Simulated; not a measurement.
# Ru2NbAl, LDA: a self-consistent calculation at fixed positions

Program: an electronic-structure code (development build), plane waves with its own PAW datasets. The cell is a crystal's, with a point defect. It was generated, and needn't be a real material.

## Input

Lengths are in Å, energies in eV and positions fractional. Keys for the starting density, mixing and convergence are left out.

```yaml
crystal:
  lattice:
    - [0.001835, 2.99466, 2.987394]
    - [2.99533, -0.001658, 2.990887]
    - [2.994452, 2.997275, -0.00078]
  atoms:
    - { symbol: Ru, position: [0.248018, 0.224562, 0.276763] }
    - { symbol: Ru, position: [0.760778, 0.754725, 0.747126] }
    - { symbol: Nb, position: [0.993187, 0.986863, 0.005456] }
    - { symbol: Al, position: [0.471572, 0.492329, 0.5017] }
kpoints:
  mp_grid: { grid: [5, 5, 5], shift: [0.0, 0.0, 0.0] }
magnetization:
  spin_polarized: false
scf:
  occupations: { method: fermi_dirac }
  lower_state_search: "off"
hamiltonian:
  pseudopotentials: { kind: paw }
  xc: lda
basis:
  ecutwfc: 420
```

## Result

- Free energy: -16474.2289 eV per cell, -4118.5572 eV per atom (its zero depends on the PAW datasets)
- Energy extrapolated to zero smearing: -16474.2205 eV per cell
- Valence electrons: 48
- k-points at the start of the run: 63
- Spin: not polarised

Electrons near each atom are the smooth valence density's integral over a sphere (radii in Å: Ru 1.40, Nb 1.40, Al 1.40). The spheres may overlap, only waves up to 11 Å⁻¹ are summed, and the values aren't ionic charges.

| Atom | Electrons |
|---|---|
| Ru 1 | 15.65 |
| Ru 2 | 15.65 |
| Nb 3 | 11.88 |
| Al 4 | 2.86 |

Long-wave Fourier components of the smooth valence density, as the integral over the cell of the density times exp(-iG·r), in electrons:

| h k l | d, Å | Re | Im |
|---|---|---|---|
| 0 1 0 | 3.459 | 8.99 | 0.74 |
| 0 0 1 | 3.458 | 4.89 | -0.10 |
| 1 1 1 | 3.456 | 6.01 | 0.55 |
| 1 0 0 | 3.454 | 7.82 | 0.14 |
| 1 0 1 | 2.997 | -11.9 | 2.18 |
| 0 1 1 | 2.994 | -12.0 | 0.55 |
| 1 1 0 | 2.990 | -11.9 | 0.29 |
| 1 1 2 | 2.118 | 16.5 | -1.20 |
| 0 1 -1 | 2.118 | 16.3 | 2.20 |
| 1 -1 0 | 2.118 | 16.6 | -1.34 |
| 1 2 1 | 2.116 | 16.4 | 1.03 |
| 2 1 1 | 2.115 | 16.5 | -0.30 |
| 1 0 -1 | 2.115 | 16.4 | 0.89 |
| 1 0 2 | 1.807 | 4.47 | -0.30 |

This state isn't known to be the ground state.
